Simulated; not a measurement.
# TbNi5, PBE: a self-consistent calculation at fixed positions

Program: an electronic-structure code (development build), plane waves with its own PAW datasets. The cell is a known structure type with other elements put in, at an estimated volume. It was generated, and needn't be a real material.

## Input

Lengths are in Å, energies in eV and positions fractional. Keys for the starting density, mixing and convergence are left out.

```yaml
crystal:
  lattice:
    - [0.0, 3.514203, 3.514203]
    - [3.514203, 0.0, 3.514203]
    - [3.514203, 3.514203, 0.0]
  atoms:
    - { symbol: Tb, position: [0.0, 0.0, 0.0] }
    - { symbol: Ni, position: [0.25, 0.25, 0.25] }
    - { symbol: Ni, position: [0.625, 0.625, 0.625] }
    - { symbol: Ni, position: [0.125, 0.625, 0.625] }
    - { symbol: Ni, position: [0.625, 0.625, 0.125] }
    - { symbol: Ni, position: [0.625, 0.125, 0.625] }
kpoints:
  mp_grid: { grid: [5, 5, 5], shift: [0.0, 0.0, 0.0] }
magnetization:
  spin_polarized: false
scf:
  occupations: { method: fermi_dirac }
  lower_state_search: "off"
hamiltonian:
  pseudopotentials: { kind: paw }
  xc: pbe
basis:
  ecutwfc: 420
```

## Result

- Free energy: -39138.0651 eV per cell, -6523.0108 eV per atom (its zero depends on the PAW datasets)
- Energy extrapolated to zero smearing: -39137.5122 eV per cell
- Valence electrons: 109
- k-points at the start of the run: 10
- Spin: not polarised

Electrons near each atom are the smooth valence density's integral over a sphere (radii in Å: Tb 1.40, Ni 1.38). The spheres may overlap, only waves up to 11 Å⁻¹ are summed, and the values aren't ionic charges.

| Atom | Electrons |
|---|---|
| Tb 1 | 16.80 |
| Ni 2 | 17.11 |
| Ni 3 | 17.69 |
| Ni 4 | 17.69 |
| Ni 5 | 17.69 |
| Ni 6 | 17.69 |

Long-wave Fourier components of the smooth valence density, as the integral over the cell of the density times exp(-iG·r), in electrons:

| h k l | d, Å | Re | Im |
|---|---|---|---|
| 0 0 1 | 4.058 | -7.53 | 6.34 |
| 0 1 0 | 4.058 | -7.53 | 6.34 |
| 1 0 0 | 4.058 | -7.53 | 6.34 |
| 1 1 1 | 4.058 | -7.53 | -6.34 |
| 0 1 1 | 3.514 | -1.61 | 0.00 |
| 1 0 1 | 3.514 | -1.61 | 0.00 |
| 1 1 0 | 3.514 | -1.61 | 0.00 |
| 0 1 -1 | 2.485 | 22.1 | 0.00 |
| 1 0 -1 | 2.485 | 22.1 | 0.00 |
| 1 1 2 | 2.485 | 22.1 | 0.00 |
| 1 2 1 | 2.485 | 22.1 | 0.00 |
| 1 -1 0 | 2.485 | 22.1 | 0.00 |
| 2 1 1 | 2.485 | 22.1 | 0.00 |
| 0 1 2 | 2.119 | 23.7 | 26.4 |

This state isn't known to be the ground state. Spin polarisation was switched off, and a magnetic state may lie much lower.
